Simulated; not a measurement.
# S8Sc4Mn2, a composed functional: a self-consistent calculation at fixed positions

Program: an electronic-structure code (development build), plane waves with its own PAW datasets. The cell is strained, with displaced atoms. It was generated, and needn't be a real material.

## Input

Lengths are in Å, energies in eV and positions fractional. Keys for the starting density, mixing and convergence are left out.

```yaml
crystal:
  lattice:
    - [0.005835, 5.186145, 5.182305]
    - [5.203331, -0.004877, 5.193016]
    - [5.191432, 5.184957, 0.007022]
  atoms:
    - { symbol: S, position: [0.270222, 0.270926, 0.235567] }
    - { symbol: S, position: [0.27411, 0.754873, 0.748041] }
    - { symbol: S, position: [0.262597, 0.298111, 0.711513] }
    - { symbol: S, position: [0.758929, 0.230752, 0.742441] }
    - { symbol: S, position: [0.749834, 0.257766, 0.269319] }
    - { symbol: S, position: [0.737218, 0.759081, 0.73833] }
    - { symbol: S, position: [0.248669, 0.708542, 0.249867] }
    - { symbol: S, position: [0.684322, 0.773599, 0.26551] }
    - { symbol: Sc, position: [0.503974, 0.491357, 0.514394] }
    - { symbol: Sc, position: [0.994276, 0.505793, 0.491626] }
    - { symbol: Sc, position: [0.514687, 0.487802, 0.992802] }
    - { symbol: Sc, position: [0.488294, 0.999246, 0.509837] }
    - { symbol: Mn, position: [0.106311, 0.080693, 0.188257] }
    - { symbol: Mn, position: [0.853887, 0.899367, 0.860816] }
kpoints:
  mp_grid: { grid: [3, 3, 3], shift: [0.5, 0.0, 0.5] }
magnetization:
  spin_polarized: false
scf:
  occupations: { method: fermi_dirac }
  lower_state_search: "off"
hamiltonian:
  pseudopotentials: { kind: paw }
  xc: { exchange: { slater: 0.11, rpw86: 0.89 }, correlation: pbe }
basis:
  ecutwfc: 420
```

## Result

- Free energy: -23696.0124 eV per cell, -1692.5723 eV per atom (its zero depends on the PAW datasets)
- Energy extrapolated to zero smearing: -23695.6676 eV per cell
- Valence electrons: 122
- k-points at the start of the run: 14
- Spin: not polarised

Electrons near each atom are the smooth valence density's integral over a sphere (radii in Å: S 1.32, Sc 1.40, Mn 1.40). The spheres may overlap, only waves up to 11 Å⁻¹ are summed, and the values aren't ionic charges.

| Atom | Electrons |
|---|---|
| S 1 | 5.47 |
| S 2 | 5.46 |
| S 3 | 5.46 |
| S 4 | 5.69 |
| S 5 | 5.51 |
| S 6 | 5.50 |
| S 7 | 5.53 |
| S 8 | 5.45 |
| Sc 9 | 9.92 |
| Sc 10 | 9.67 |
| Sc 11 | 9.74 |
| Sc 12 | 9.77 |
| Mn 13 | 14.36 |
| Mn 14 | 14.72 |

Long-wave Fourier components of the smooth valence density, as its integral over the cell times exp(-iG·r), in electrons:

| h k l | d, Å | Re | Im |
|---|---|---|---|
| 0 1 0 | 6.002 | 2.31 | 0.67 |
| 1 1 1 | 5.995 | -0.68 | 0.86 |
| 1 0 0 | 5.986 | -3.52 | 2.69 |
| 0 0 1 | 5.984 | -7.13 | -0.86 |
| 0 1 1 | 5.194 | -0.93 | 0.89 |
| 1 0 1 | 5.188 | -6.64 | -0.64 |
| 1 1 0 | 5.184 | 5.64 | 2.54 |
| 1 2 1 | 3.676 | -22.6 | 1.76 |
| 1 -1 0 | 3.673 | 21.8 | 3.61 |
| 1 1 2 | 3.669 | -21.5 | 2.65 |
| 0 1 -1 | 3.668 | 20.5 | 3.79 |
| 2 1 1 | 3.666 | -22.2 | -8.39 |
| 1 0 -1 | 3.663 | 22.0 | 7.28 |
| 0 2 1 | 3.136 | -24.8 | 1.57 |

This state isn't known to be the ground state.
